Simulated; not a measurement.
# Se4SnCdCu2, a composed functional: a self-consistent calculation at fixed positions

Program: an electronic-structure code (development build), plane waves with its own PAW datasets. The cell matches entry 1531985 of the Crystallography Open Database, at 0.989 times its volume per atom.

## Input

Lengths are in Å, energies in eV and positions fractional. Keys for the starting density, mixing and convergence are left out.

```yaml
crystal:
  lattice:
    - [0.0, 5.811238, 0.0]
    - [5.811238, 0.0, 0.0]
    - [2.905619, 2.905619, -5.679995]
  atoms:
    - { symbol: Se, position: [0.39975, 0.39975, 0.7247] }
    - { symbol: Se, position: [0.60025, 0.12445, 0.2753] }
    - { symbol: Se, position: [0.87555, 0.87555, 0.7247] }
    - { symbol: Se, position: [0.12445, 0.60025, 0.2753] }
    - { symbol: Sn, position: [0.5, 0.5, 0.0] }
    - { symbol: Cd, position: [0.0, 0.0, 0.0] }
    - { symbol: Cu, position: [0.75, 0.25, 0.5] }
    - { symbol: Cu, position: [0.25, 0.75, 0.5] }
kpoints:
  mp_grid: { grid: [2, 2, 2], shift: [0, 0, 0] }
magnetization:
  spin_polarized: false
scf:
  occupations: { method: gaussian, width: 0.0639 }
hamiltonian:
  pseudopotentials: { kind: paw }
  xc: { exchange: pbesol, correlation: pbesol, exx: { coeff: 0.331 } }
basis:
  ecutwfc: 420
```

## Result

The hybrid ran on the mesh above. Its free energy and density were then corrected to a 4×4×3 mesh, by adding the change that a PBEsol run showed between the two meshes.

- Free energy: -49175.4878 eV per cell, -6146.9360 eV per atom (its zero depends on the PAW datasets)
- Valence electrons: 136
- k-points at the start of the run: 4
- Spin: not polarised

Electrons near each atom are the smooth valence density's integral over a sphere (radii in Å: Se 1.40, Sn 1.40, Cd 1.40, Cu 1.40). The spheres may overlap, only waves up to 11 Å⁻¹ are summed, and the values aren't ionic charges.

| Atom | Electrons |
|---|---|
| Se 1 | 15.16 |
| Se 2 | 15.16 |
| Se 3 | 15.16 |
| Se 4 | 15.16 |
| Sn 5 | 12.32 |
| Cd 6 | 18.66 |
| Cu 7 | 18.65 |
| Cu 8 | 18.65 |

Long-wave Fourier components of the smooth valence density, as its integral over the cell times exp(-iG·r), in electrons:

| h k l | d, Å | Re | Im |
|---|---|---|---|
| 0 0 1 | 5.680 | -14.9 | 0.00 |
| 0 1 0 | 5.174 | 3.23 | 0.00 |
| 1 0 0 | 5.174 | 3.23 | 0.00 |
| 0 1 1 | 5.174 | 3.23 | 0.00 |
| 1 0 1 | 5.174 | 3.23 | 0.00 |
| 1 1 1 | 4.109 | -6.70 | 0.00 |
| 1 -1 0 | 4.109 | -6.70 | 0.00 |
| 1 1 0 | 3.329 | 53.6 | 45.6 |
| 1 1 2 | 3.329 | 53.6 | -45.6 |
| 1 -1 1 | 3.329 | 53.6 | 45.6 |
| 1 -1 -1 | 3.329 | 53.6 | -45.6 |
| 0 1 -1 | 3.173 | 8.48 | 0.00 |
| 1 0 -1 | 3.173 | 8.48 | 0.00 |
| 0 1 2 | 3.173 | 8.48 | 0.00 |

This state isn't known to be the ground state.
